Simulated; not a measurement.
# BaP2O8ZrAgMgSb, r2SCAN: a self-consistent calculation at fixed positions

Program: an electronic-structure code (development build), plane waves with its own PAW datasets. The cell is a stack of two films. It was generated, and needn't be a real material.

## Input

Lengths are in Å, energies in eV and positions fractional. Keys for the starting density, mixing and convergence are left out.

```yaml
crystal:
  lattice:
    - [5.081892, 0.009785, -0.009544]
    - [-2.524346, 8.561629, -0.219383]
    - [-0.013534, -0.187373, 6.768925]
  atoms:
    - { symbol: Ba, position: [0.42342, 0.238791, 0.493534] }
    - { symbol: P, position: [0.224504, 0.866165, 0.235837] }
    - { symbol: P, position: [0.971096, 0.334777, 0.148204] }
    - { symbol: O, position: [0.258452, 0.0148, 0.124837] }
    - { symbol: O, position: [0.899138, 0.189846, 0.24931] }
    - { symbol: Zr, position: [0.600186, 0.610349, 0.182183] }
    - { symbol: O, position: [0.919199, 0.773715, 0.183152] }
    - { symbol: O, position: [0.247571, 0.89075, 0.492803] }
    - { symbol: O, position: [0.411096, 0.765355, 0.218698] }
    - { symbol: O, position: [0.563201, 0.57592, 0.497477] }
    - { symbol: O, position: [0.274606, 0.438782, 0.183149] }
    - { symbol: O, position: [0.785146, 0.432691, 0.17755] }
    - { symbol: Ag, position: [0.162674, 0.34544, 0.828188] }
    - { symbol: Mg, position: [0.318873, 0.698855, 0.741282] }
    - { symbol: Sb, position: [0.959708, 0.971444, 0.88858] }
kpoints:
  mp_grid: { grid: [4, 2, 3], shift: [0.0, 0.5, 0.0] }
magnetization:
  spin_polarized: false
scf:
  occupations: { method: fermi_dirac }
  lower_state_search: "off"
hamiltonian:
  pseudopotentials: { kind: paw }
  xc: r2scan
basis:
  ecutwfc: 500
```

## Result

- Free energy: -32259.7128 eV per cell, -2150.6475 eV per atom (its zero depends on the PAW datasets)
- Energy extrapolated to zero smearing: -32259.6490 eV per cell
- Valence electrons: 124
- k-points at the start of the run: 12
- Spin: not polarised

Electrons near each atom are the smooth valence density's integral over a sphere (radii in Å: Ba 1.40, P 1.39, O 0.95, Zr 1.40, Ag 1.40, Mg 1.40, Sb 1.40). The spheres may overlap, only waves up to 11 Å⁻¹ are summed, and the values aren't ionic charges.

| Atom | Electrons |
|---|---|
| Ba 1 | 7.30 |
| P 2 | 9.12 |
| P 3 | 9.22 |
| O 4 | 5.92 |
| O 5 | 5.95 |
| Zr 6 | 10.91 |
| O 7 | 6.05 |
| O 8 | 5.66 |
| O 9 | 6.09 |
| O 10 | 5.54 |
| O 11 | 6.01 |
| O 12 | 6.05 |
| Ag 13 | 18.12 |
| Mg 14 | 8.56 |
| Sb 15 | 12.91 |

Long-wave Fourier components of the smooth valence density, as its integral over the cell times exp(-iG·r), in electrons:

| h k l | d, Å | Re | Im |
|---|---|---|---|
| 0 1 0 | 8.557 | -8.46 | 1.92 |
| 0 0 1 | 6.762 | 17.6 | -14.8 |
| 0 1 -1 | 5.450 | -7.20 | -7.24 |
| 0 1 1 | 5.172 | 10.2 | 1.19 |
| 1 0 0 | 4.877 | 7.00 | -24.4 |
| 1 -1 0 | 4.867 | 20.0 | 12.5 |
| 0 2 0 | 4.279 | -4.52 | 16.2 |
| 1 0 -1 | 3.991 | 3.80 | -8.86 |
| 1 -1 1 | 3.972 | -6.47 | 16.3 |
| 1 -1 -1 | 3.928 | 25.5 | 7.59 |
| 1 0 1 | 3.920 | 38.1 | 10.7 |
| 1 1 0 | 3.802 | 13.3 | -17.6 |
| 1 -2 0 | 3.788 | -14.3 | -14.8 |
| 0 2 -1 | 3.707 | 16.4 | 12.2 |

This state isn't known to be the ground state.
